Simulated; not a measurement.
# Al2B2O6, a composed functional: a self-consistent calculation at fixed positions

Program: an electronic-structure code (development build), plane waves with its own PAW datasets. The cell is strained, with displaced atoms. It was generated, and needn't be a real material.

## Input

Lengths are in Å, energies in eV and positions fractional. Keys for the starting density, mixing and convergence are left out.

```yaml
crystal:
  lattice:
    - [4.380257, 0.000357, 0.005666]
    - [-2.18982, 3.801827, -0.013916]
    - [-2.18421, 1.254021, 4.501496]
  atoms:
    - { symbol: Al, position: [0.004821, 0.015366, 0.004117] }
    - { symbol: Al, position: [0.475703, 0.487382, 0.493276] }
    - { symbol: B, position: [0.22602, 0.713047, 0.764002] }
    - { symbol: B, position: [0.755946, 0.26188, 0.235512] }
    - { symbol: O, position: [0.969016, 0.777771, 0.764937] }
    - { symbol: O, position: [0.275118, 0.421173, 0.762367] }
    - { symbol: O, position: [0.542211, 0.082902, 0.696945] }
    - { symbol: O, position: [0.079825, 0.247884, 0.279161] }
    - { symbol: O, position: [0.742184, 0.555626, 0.242178] }
    - { symbol: O, position: [0.480492, 0.944605, 0.281819] }
kpoints:
  mp_grid: { grid: [5, 5, 4], shift: [0.5, 0.0, 0.5] }
magnetization:
  spin_polarized: false
scf:
  occupations: { method: fermi_dirac, width: 0.0172 }
  lower_state_search: "off"
hamiltonian:
  pseudopotentials: { kind: paw }
  xc:
    exchange: { pbe: { weight: 1.0, kappa: 0.526, mu: 0.1797 } }
    correlation: lda
basis:
  ecutwfc: 420
```

## Result

- Free energy: -4836.6990 eV per cell, -483.6699 eV per atom (its zero depends on the PAW datasets)
- Energy extrapolated to zero smearing: -4836.6990 eV per cell
- Valence electrons: 48
- k-points at the start of the run: 50
- Spin: not polarised

Electrons near each atom are the smooth valence density's integral over a sphere (radii in Å: Al 1.40, B 1.15, O 0.95). The spheres may overlap, only waves up to 11 Å⁻¹ are summed, and the values aren't ionic charges.

| Atom | Electrons |
|---|---|
| Al 1 | 3.60 |
| Al 2 | 4.87 |
| B 3 | 5.09 |
| B 4 | 5.86 |
| O 5 | 6.08 |
| O 6 | 6.05 |
| O 7 | 5.96 |
| O 8 | 6.11 |
| O 9 | 6.06 |
| O 10 | 6.08 |

Long-wave Fourier components of the smooth valence density, as its integral over the cell times exp(-iG·r), in electrons:

| h k l | d, Å | Re | Im |
|---|---|---|---|
| 0 0 1 | 4.508 | -2.34 | -0.22 |
| 0 1 0 | 3.666 | 0.46 | -1.77 |
| 1 0 0 | 3.654 | -1.31 | -0.81 |
| 1 -1 -1 | 3.649 | -0.18 | -1.59 |
| 1 -1 0 | 3.317 | -1.88 | -0.93 |
| 1 0 -1 | 3.311 | -3.82 | -0.31 |
| 0 1 1 | 3.306 | -5.78 | 2.14 |
| 0 1 -1 | 2.534 | 1.06 | 1.10 |
| 1 0 1 | 2.524 | 7.62 | 0.48 |
| 1 -1 -2 | 2.518 | 3.86 | -1.21 |
| 0 0 2 | 2.254 | -21.7 | 1.40 |
| 1 -1 1 | 2.208 | 3.57 | -0.22 |
| 1 0 -2 | 2.204 | -2.14 | -1.98 |
| 0 1 2 | 2.198 | -0.32 | 0.00 |

This state isn't known to be the ground state.
